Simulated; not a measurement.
# Ge2YbFe2, r2SCAN: a self-consistent calculation at fixed positions

Program: an electronic-structure code (development build), plane waves with its own PAW datasets. The cell is a known structure type with other elements put in, at an estimated volume. It was generated, and needn't be a real material.

## Input

Lengths are in Å, energies in eV and positions fractional. Keys for the starting density, mixing and convergence are left out.

```yaml
crystal:
  lattice:
    - [0.0, 3.89279526, 0.0]
    - [3.89279526, 0.0, 0.0]
    - [1.94639713, 1.94639713, -5.15975392]
  atoms:
    - { symbol: Ge, position: [0.375, 0.375, 0.25] }
    - { symbol: Ge, position: [0.625, 0.625, 0.75] }
    - { symbol: Yb, position: [0.0, 0.0, 0.0] }
    - { symbol: Fe, position: [0.75, 0.25, 0.5] }
    - { symbol: Fe, position: [0.25, 0.75, 0.5] }
kpoints:
  mp_grid: { grid: [5, 5, 4], shift: [0.0, 0.0, 0.0] }
magnetization:
  spin_polarized: false
scf:
  occupations: { method: fermi_dirac, width: 0.022 }
  lower_state_search: standard
hamiltonian:
  pseudopotentials: { kind: paw }
  xc: r2scan
basis:
  ecutwfc: 500
```

## Result

- Free energy: -31384.1947 eV per cell, -6276.8389 eV per atom (its zero depends on the PAW datasets)
- Energy extrapolated to zero smearing: -31384.1857 eV per cell
- Valence electrons: 84
- k-points at the start of the run: 33
- Spin: not polarised

Electrons near each atom are the smooth valence density's integral over a sphere (radii in Å: Ge 1.40, Yb 1.40, Fe 1.40). The spheres may overlap, only waves up to 11 Å⁻¹ are summed, and the values aren't ionic charges.

| Atom | Electrons |
|---|---|
| Ge 1 | 13.56 |
| Ge 2 | 13.56 |
| Yb 3 | 22.13 |
| Fe 4 | 16.01 |
| Fe 5 | 16.01 |

Long-wave Fourier components of the smooth valence density, as its integral over the cell times exp(-iG·r), in electrons:

| h k l | d, Å | Re | Im |
|---|---|---|---|
| 0 0 1 | 5.160 | -7.81 | 0.00 |
| 0 1 1 | 3.642 | 3.05 | 0.00 |
| 1 0 1 | 3.642 | 3.05 | 0.00 |
| 0 1 0 | 3.642 | 3.05 | 0.00 |
| 1 0 0 | 3.642 | 3.05 | 0.00 |
| 1 1 1 | 2.753 | 12.2 | 0.00 |
| 1 -1 0 | 2.753 | 12.2 | 0.00 |
| 0 0 2 | 2.580 | 17.9 | 0.00 |
| 0 1 2 | 2.578 | 27.4 | 0.00 |
| 0 1 -1 | 2.578 | 27.4 | 0.00 |
| 1 0 2 | 2.578 | 27.4 | 0.00 |
| 1 0 -1 | 2.578 | 27.4 | 0.00 |
| 1 1 0 | 2.429 | 34.1 | 0.00 |
| 1 1 2 | 2.429 | 34.1 | 0.00 |

This state isn't known to be the ground state.
